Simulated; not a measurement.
# Rb2F6Cd, PBE: a self-consistent calculation at fixed positions

Program: an electronic-structure code (development build), plane waves with its own PAW datasets. The cell is a known structure type with other elements put in, then strained and with its atoms displaced. It was generated, and needn't be a real material.

## Input

Lengths are in Å, energies in eV and positions fractional. Keys for the starting density, mixing and convergence are left out.

```yaml
crystal:
  lattice:
    - [5.877645, -0.002336, 0.009277]
    - [-2.940846, 5.095612, 0.000587]
    - [0.007635, 0.004966, 4.827119]
  atoms:
    - { symbol: Rb, position: [0.337286, 0.664376, 0.70025] }
    - { symbol: Rb, position: [0.678292, 0.338916, 0.306798] }
    - { symbol: F, position: [0.15417, 0.863087, 0.209321] }
    - { symbol: F, position: [0.136424, 0.286956, 0.206328] }
    - { symbol: F, position: [0.704897, 0.849063, 0.208389] }
    - { symbol: F, position: [0.834974, 0.133599, 0.779409] }
    - { symbol: F, position: [0.27788, 0.143038, 0.787261] }
    - { symbol: F, position: [0.860125, 0.711272, 0.767143] }
    - { symbol: Cd, position: [0.001613, 0.010633, 0.992529] }
kpoints:
  mp_grid: { grid: [4, 4, 4], shift: [0.5, 0.0, 0.5] }
magnetization:
  spin_polarized: false
scf:
  occupations: { method: fermi_dirac }
  lower_state_search: "off"
hamiltonian:
  pseudopotentials: { kind: paw }
  xc: pbe
basis:
  ecutwfc: 420
```

## Result

- Free energy: -19635.5089 eV per cell, -2181.7232 eV per atom (its zero depends on the PAW datasets)
- Energy extrapolated to zero smearing: -19635.3866 eV per cell
- Valence electrons: 80
- k-points at the start of the run: 32
- Spin: not polarised

Electrons near each atom are the smooth valence density's integral over a sphere (radii in Å: Rb 1.40, F 0.96, Cd 1.40). The spheres may overlap, only waves up to 11 Å⁻¹ are summed, and the values aren't ionic charges.

| Atom | Electrons |
|---|---|
| Rb 1 | 7.46 |
| Rb 2 | 7.46 |
| F 3 | 6.75 |
| F 4 | 6.82 |
| F 5 | 6.75 |
| F 6 | 6.79 |
| F 7 | 6.84 |
| F 8 | 6.73 |
| Cd 9 | 21.50 |

Long-wave Fourier components of the smooth valence density, as its integral over the cell times exp(-iG·r), in electrons:

| h k l | d, Å | Re | Im |
|---|---|---|---|
| 0 1 0 | 5.094 | 23.3 | -0.73 |
| 1 -1 0 | 5.093 | 22.6 | 1.39 |
| 1 0 0 | 5.090 | 23.0 | 0.34 |
| 0 0 1 | 4.827 | 20.7 | 1.21 |
| 1 0 1 | 3.509 | 19.0 | -0.72 |
| 0 1 1 | 3.508 | 17.6 | -0.26 |
| 1 -1 1 | 3.506 | 17.3 | 2.60 |
| 1 -1 -1 | 3.501 | 19.6 | 0.38 |
| 0 1 -1 | 3.500 | 20.4 | -2.24 |
| 1 0 -1 | 3.496 | 17.3 | -1.89 |
| 1 -2 0 | 2.942 | 12.0 | 1.29 |
| 1 1 0 | 2.940 | 12.3 | -1.94 |
| 2 -1 0 | 2.939 | 11.9 | -1.34 |
| 0 2 0 | 2.547 | -4.15 | -1.76 |

This state isn't known to be the ground state.
